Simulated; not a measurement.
# Be2Li2P2, a composed functional: a self-consistent calculation at fixed positions

Program: an electronic-structure code (development build), plane waves with its own PAW datasets. The cell is strained, with displaced atoms. It was generated, and needn't be a real material.

## Input

Lengths are in Å, energies in eV and positions fractional. Keys for the starting density, mixing and convergence are left out.

```yaml
crystal:
  lattice:
    - [3.533059, -0.069769, 0.010018]
    - [-0.069769, 3.487732, 0.025325]
    - [0.016707, 0.042234, 6.027515]
  atoms:
    - { symbol: Be, position: [0.962061, 0.005728, 0.008842] }
    - { symbol: Be, position: [0.461444, 0.505616, 0.003244] }
    - { symbol: Li, position: [0.442556, 0.974693, 0.659789] }
    - { symbol: Li, position: [0.935049, 0.592407, 0.378658] }
    - { symbol: P, position: [0.596868, 0.01277, 0.280087] }
    - { symbol: P, position: [0.998066, 0.498353, 0.806438] }
kpoints:
  mp_grid: { grid: [5, 5, 3], shift: [0.0, 0.0, 0.5] }
magnetization:
  spin_polarized: false
scf:
  occupations: { method: fermi_dirac }
  lower_state_search: "off"
hamiltonian:
  pseudopotentials: { kind: paw }
  xc: { exchange: rpbe, correlation: pbe }
basis:
  ecutwfc: 420
```

## Result

- Free energy: -2117.8980 eV per cell, -352.9830 eV per atom (its zero depends on the PAW datasets)
- Energy extrapolated to zero smearing: -2117.8857 eV per cell
- Valence electrons: 20
- k-points at the start of the run: 38
- Spin: not polarised

Electrons near each atom are the smooth valence density's integral over a sphere (radii in Å: Be 1.31, Li 1.40, P 1.39). The spheres may overlap, only waves up to 11 Å⁻¹ are summed, and the values aren't ionic charges.

| Atom | Electrons |
|---|---|
| Be 1 | 2.37 |
| Be 2 | 2.19 |
| Li 3 | 2.98 |
| Li 4 | 3.30 |
| P 5 | 4.74 |
| P 6 | 4.93 |

Long-wave Fourier components of the smooth valence density, as the integral over the cell of the density times exp(-iG·r), in electrons:

| h k l | d, Å | Re | Im |
|---|---|---|---|
| 0 0 1 | 6.027 | 0.35 | 0.00 |
| 1 0 0 | 3.531 | 0.45 | 1.58 |
| 0 1 0 | 3.485 | 0.31 | 1.24 |
| 1 0 1 | 3.055 | 2.93 | 0.29 |
| 1 0 -1 | 3.039 | -1.53 | -1.02 |
| 0 1 1 | 3.036 | -0.53 | -1.96 |
| 0 0 2 | 3.014 | -2.75 | 2.06 |
| 0 1 -1 | 2.998 | -1.19 | 0.08 |
| 1 -1 0 | 2.531 | -4.09 | -0.93 |
| 1 1 0 | 2.433 | -4.29 | 0.22 |
| 1 -1 -1 | 2.339 | 2.01 | 2.10 |
| 1 -1 1 | 2.329 | 1.51 | 0.30 |
| 1 0 2 | 2.299 | -0.57 | 2.94 |
| 0 1 2 | 2.296 | -1.50 | -3.11 |

This state isn't known to be the ground state.
